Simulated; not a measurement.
# K2Cl2O6, revPBE0: a self-consistent calculation at fixed positions

Program: an electronic-structure code (development build), plane waves with its own PAW datasets. The cell is strained, with displaced atoms. It was generated, and needn't be a real material.

## Input

Lengths are in Å, energies in eV and positions fractional. Keys for the starting density, mixing and convergence are left out.

```yaml
crystal:
  lattice:
    - [4.681796, -0.028628, 0.174196]
    - [-0.034428, 5.675248, 0.094366]
    - [2.4689, 0.098504, 6.650046]
  atoms:
    - { symbol: K, position: [0.638923, 0.233716, 0.702777] }
    - { symbol: K, position: [0.363171, 0.762215, 0.280932] }
    - { symbol: Cl, position: [0.957682, 0.247634, 0.190259] }
    - { symbol: Cl, position: [0.079225, 0.72019, 0.826066] }
    - { symbol: O, position: [0.274322, 0.258239, 0.113667] }
    - { symbol: O, position: [0.710778, 0.730874, 0.868843] }
    - { symbol: O, position: [0.83263, 0.46332, 0.297427] }
    - { symbol: O, position: [0.182284, 0.968785, 0.688019] }
    - { symbol: O, position: [0.165154, 0.525337, 0.686866] }
    - { symbol: O, position: [0.81763, 0.007251, 0.303651] }
kpoints:
  mp_grid: { grid: [3, 2, 2], shift: [0, 0, 0] }
magnetization:
  spin_polarized: false
scf:
  occupations: { method: fermi_dirac, width: 0.0163 }
hamiltonian:
  pseudopotentials: { kind: paw }
  xc: revpbe0
basis:
  ecutwfc: 420
```

## Result

The hybrid ran on the mesh above. Its free energy and density were then corrected to a 4×3×3 mesh, by adding the change that a revPBE run showed between the two meshes.

- Free energy: -8646.0949 eV per cell, -864.6095 eV per atom (its zero depends on the PAW datasets)
- Valence electrons: 68
- k-points at the start of the run: 8
- Spin: not polarised

Electrons near each atom are the smooth valence density's integral over a sphere (radii in Å: K 1.40, Cl 1.28, O 0.95). The spheres may overlap, only waves up to 11 Å⁻¹ are summed, and the values aren't ionic charges.

| Atom | Electrons |
|---|---|
| K 1 | 7.83 |
| K 2 | 7.84 |
| Cl 3 | 9.47 |
| Cl 4 | 8.03 |
| O 5 | 6.13 |
| O 6 | 5.70 |
| O 7 | 5.96 |
| O 8 | 5.68 |
| O 9 | 5.95 |
| O 10 | 5.80 |

Long-wave Fourier components of the smooth valence density, as the integral over the cell of the density times exp(-iG·r), in electrons:

| h k l | d, Å | Re | Im |
|---|---|---|---|
| 0 0 1 | 6.551 | 1.29 | -0.28 |
| 0 1 0 | 5.672 | -0.37 | 0.35 |
| 1 0 1 | 4.487 | 4.65 | -1.75 |
| 0 1 1 | 4.363 | -7.54 | -0.77 |
| 1 0 0 | 4.327 | 7.47 | -0.76 |
| 0 1 -1 | 4.217 | 4.40 | 1.18 |
| 1 -1 1 | 3.521 | 22.4 | -0.80 |
| 1 1 1 | 3.517 | -21.8 | -1.12 |
| 1 -1 0 | 3.481 | -6.51 | 1.02 |
| 1 1 0 | 3.402 | 2.76 | -0.52 |
| 1 0 2 | 3.287 | -18.4 | -1.38 |
| 0 0 2 | 3.275 | -27.9 | -1.70 |
| 1 0 -1 | 3.105 | -3.44 | 0.08 |
| 0 1 2 | 2.880 | -16.2 | -1.52 |

This state isn't known to be the ground state.
